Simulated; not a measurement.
# Ni4CeCd, r2SCAN: a self-consistent calculation at fixed positions

Program: an electronic-structure code (development build), plane waves with its own PAW datasets. The cell matches entry 7222711 of the Crystallography Open Database, at 0.997 times its volume per atom.

## Input

Lengths are in Å, energies in eV and positions fractional. Keys for the starting density, mixing and convergence are left out.

```yaml
crystal:
  lattice:
    - [0.0, 3.53080751, 3.53080751]
    - [3.53080751, 0.0, 3.53080751]
    - [3.53080751, 3.53080751, 0.0]
  atoms:
    - { symbol: Ni, position: [0.62567, 0.62567, 0.62567] }
    - { symbol: Ni, position: [0.12299, 0.62567, 0.62567] }
    - { symbol: Ni, position: [0.62567, 0.62567, 0.12299] }
    - { symbol: Ni, position: [0.62567, 0.12299, 0.62567] }
    - { symbol: Ce, position: [0.25, 0.25, 0.25] }
    - { symbol: Cd, position: [0.0, 0.0, 0.0] }
kpoints:
  mp_grid: { grid: [5, 5, 5], shift: [0.0, 0.0, 0.0] }
magnetization:
  spin_polarized: true
scf:
  occupations: { method: fermi_dirac }
hamiltonian:
  pseudopotentials: { kind: paw }
  xc: r2scan
basis:
  ecutwfc: 500
```

## Result

- Free energy: -38240.9193 eV per cell, -6373.4865 eV per atom (its zero depends on the PAW datasets)
- Energy extrapolated to zero smearing: -38240.8501 eV per cell
- Valence electrons: 104
- k-points at the start of the run: 10
- Spin: collinear
- Total spin moment of the cell: about 0.1 μB

Electrons near each atom are the smooth valence density's integral over a sphere (radii in Å: Ni 1.38, Ce 1.40, Cd 1.40). The spheres may overlap, only waves up to 11 Å⁻¹ are summed, and the values aren't ionic charges. The spin moments are the program's own, from other spheres that don't overlap.

| Atom | Electrons | Spin moment, μB |
|---|---|---|
| Ni 1 | 17.82 | 0.04 |
| Ni 2 | 17.82 | 0.04 |
| Ni 3 | 17.82 | 0.04 |
| Ni 4 | 17.82 | 0.04 |
| Ce 5 | 9.34 | -0.06 |
| Cd 6 | 18.79 | 0.00 |

Long-wave Fourier components of the smooth valence density, as the integral over the cell of the density times exp(-iG·r), in electrons:

| h k l | d, Å | Re | Im |
|---|---|---|---|
| 0 1 0 | 4.077 | -5.59 | 15.1 |
| 1 0 0 | 4.077 | -5.59 | 15.1 |
| 1 1 1 | 4.077 | -5.59 | -15.1 |
| 0 0 1 | 4.077 | -5.59 | 15.1 |
| 1 1 0 | 3.531 | 8.56 | 0.00 |
| 0 1 1 | 3.531 | 8.56 | 0.00 |
| 1 0 1 | 3.531 | 8.56 | 0.00 |
| 1 -1 0 | 2.497 | 14.7 | 0.00 |
| 0 1 -1 | 2.497 | 14.7 | 0.00 |
| 1 0 -1 | 2.497 | 14.7 | 0.00 |
| 1 2 1 | 2.497 | 14.7 | 0.00 |
| 2 1 1 | 2.497 | 14.7 | 0.00 |
| 1 1 2 | 2.497 | 14.7 | 0.00 |
| 0 2 1 | 2.129 | 25.6 | 17.4 |

This state isn't known to be the ground state. An open f shell has many self-consistent states, and a run often ends in a higher one.
